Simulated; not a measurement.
# I4F4O8, PBE: a self-consistent calculation at fixed positions

Program: an electronic-structure code (development build), plane waves with its own PAW datasets. The cell is strained, with displaced atoms. It was generated, and needn't be a real material.

## Input

Lengths are in Å, energies in eV and positions fractional. Keys for the starting density, mixing and convergence are left out.

```yaml
crystal:
  lattice:
    - [5.375765, -0.005454, -0.036332]
    - [-0.00568, 5.600289, -0.006277]
    - [-0.051341, -0.008518, 7.621201]
  atoms:
    - { symbol: I, position: [0.204514, 0.601282, 0.164006] }
    - { symbol: I, position: [0.29162, 0.397715, 0.660005] }
    - { symbol: I, position: [0.71266, 0.899846, 0.830318] }
    - { symbol: I, position: [0.79751, 0.096328, 0.333119] }
    - { symbol: F, position: [0.368518, 0.330695, 0.083001] }
    - { symbol: F, position: [0.138276, 0.680794, 0.584046] }
    - { symbol: F, position: [0.87172, 0.177571, 0.918634] }
    - { symbol: F, position: [0.636427, 0.830864, 0.416229] }
    - { symbol: O, position: [0.934257, 0.446204, 0.23903] }
    - { symbol: O, position: [0.569083, 0.553368, 0.742579] }
    - { symbol: O, position: [0.440463, 0.055507, 0.755044] }
    - { symbol: O, position: [0.065054, 0.94409, 0.257547] }
    - { symbol: O, position: [0.105215, 0.661301, 0.950918] }
    - { symbol: O, position: [0.397303, 0.330974, 0.44907] }
    - { symbol: O, position: [0.60148, 0.846135, 0.047818] }
    - { symbol: O, position: [0.898752, 0.167633, 0.546587] }
kpoints:
  mp_grid: { grid: [4, 3, 3], shift: [0.5, 0.0, 0.0] }
magnetization:
  spin_polarized: false
scf:
  occupations: { method: fermi_dirac }
  lower_state_search: "off"
hamiltonian:
  pseudopotentials: { kind: paw }
  xc: pbe
basis:
  ecutwfc: 420
```

## Result

- Free energy: -37803.0058 eV per cell, -2362.6879 eV per atom (its zero depends on the PAW datasets)
- Energy extrapolated to zero smearing: -37803.0058 eV per cell
- Valence electrons: 144
- k-points at the start of the run: 18
- Spin: not polarised

Electrons near each atom are the smooth valence density's integral over a sphere (radii in Å: I 1.40, F 0.96, O 0.95). The spheres may overlap, only waves up to 11 Å⁻¹ are summed, and the values aren't ionic charges.

| Atom | Electrons |
|---|---|
| I 1 | 16.15 |
| I 2 | 15.97 |
| I 3 | 15.92 |
| I 4 | 16.18 |
| F 5 | 6.75 |
| F 6 | 6.75 |
| F 7 | 6.74 |
| F 8 | 6.77 |
| O 9 | 5.79 |
| O 10 | 5.76 |
| O 11 | 5.79 |
| O 12 | 5.81 |
| O 13 | 5.80 |
| O 14 | 5.78 |
| O 15 | 5.73 |
| O 16 | 5.79 |

Long-wave Fourier components of the smooth valence density, as the integral over the cell of the density times exp(-iG·r), in electrons:

| h k l | d, Å | Re | Im |
|---|---|---|---|
| 0 0 1 | 7.621 | -0.40 | -0.21 |
| 0 1 0 | 5.600 | 0.68 | -0.16 |
| 1 0 0 | 5.375 | 1.11 | 0.09 |
| 0 1 -1 | 4.518 | -0.62 | 12.9 |
| 0 1 1 | 4.508 | -0.74 | 12.8 |
| 1 0 -1 | 4.421 | 0.83 | 17.7 |
| 1 0 1 | 4.365 | 0.11 | -17.2 |
| 1 -1 0 | 3.882 | 0.15 | 43.0 |
| 1 1 0 | 3.874 | 0.07 | 43.6 |
| 0 0 2 | 3.810 | -13.7 | -1.03 |
| 1 -1 -1 | 3.471 | -8.02 | -13.2 |
| 1 1 -1 | 3.469 | -6.75 | 13.3 |
| 1 -1 1 | 3.448 | -7.50 | 13.1 |
| 1 1 1 | 3.438 | -6.06 | -13.2 |

This state isn't known to be the ground state.
